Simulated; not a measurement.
# HgPr, a composed functional: a self-consistent calculation at fixed positions

Program: an electronic-structure code (development build), plane waves with its own PAW datasets. The cell is a known structure type with other elements put in, at an estimated volume. It was generated, and needn't be a real material.

## Input

Lengths are in Å, energies in eV and positions fractional. Keys for the starting density, mixing and convergence are left out.

```yaml
crystal:
  lattice:
    - [3.914712, 0.0, 0.0]
    - [0.0, 3.914712, 0.0]
    - [0.0, 0.0, 3.914712]
  atoms:
    - { symbol: Hg, position: [0.0, 0.0, 0.0] }
    - { symbol: Pr, position: [0.5, 0.5, 0.5] }
kpoints:
  mp_grid: { grid: [5, 5, 5], shift: [0.0, 0.0, 0.0] }
magnetization:
  spin_polarized: false
scf:
  occupations: { method: fermi_dirac }
hamiltonian:
  pseudopotentials: { kind: paw }
  xc: { exchange: r2scan, correlation: pbesol }
basis:
  ecutwfc: 500
```

## Result

- Free energy: -20800.3719 eV per cell, -10400.1860 eV per atom (its zero depends on the PAW datasets)
- Energy extrapolated to zero smearing: -20800.1807 eV per cell
- Valence electrons: 33
- k-points at the start of the run: 63 (the crystal's symmetry wasn't imposed)
- Spin: not polarised

Electrons near each atom are the smooth valence density's integral over a sphere (radii in Å: Hg 1.40, Pr 1.40). The spheres may overlap, only waves up to 11 Å⁻¹ are summed, and the values aren't ionic charges.

| Atom | Electrons |
|---|---|
| Hg 1 | 18.65 |
| Pr 2 | 10.35 |

Long-wave Fourier components of the smooth valence density, as its integral over the cell times exp(-iG·r), in electrons:

| h k l | d, Å | Re | Im |
|---|---|---|---|
| 0 0 1 | 3.915 | 7.50 | 0.00 |
| 0 1 0 | 3.915 | 7.50 | 0.00 |
| 1 0 0 | 3.915 | 7.50 | 0.00 |
| 0 1 1 | 2.768 | 16.6 | 0.00 |
| 0 1 -1 | 2.768 | 16.6 | 0.00 |
| 1 0 1 | 2.768 | 16.6 | 0.00 |
| 1 0 -1 | 2.768 | 16.6 | 0.00 |
| 1 1 0 | 2.768 | 16.6 | 0.00 |
| 1 -1 0 | 2.768 | 16.6 | 0.00 |
| 1 1 1 | 2.260 | 5.66 | 0.00 |
| 1 1 -1 | 2.260 | 5.66 | 0.00 |
| 1 -1 1 | 2.260 | 5.67 | 0.00 |
| 1 -1 -1 | 2.260 | 5.67 | 0.00 |
| 0 0 2 | 1.957 | 9.76 | 0.00 |

This state isn't known to be the ground state.
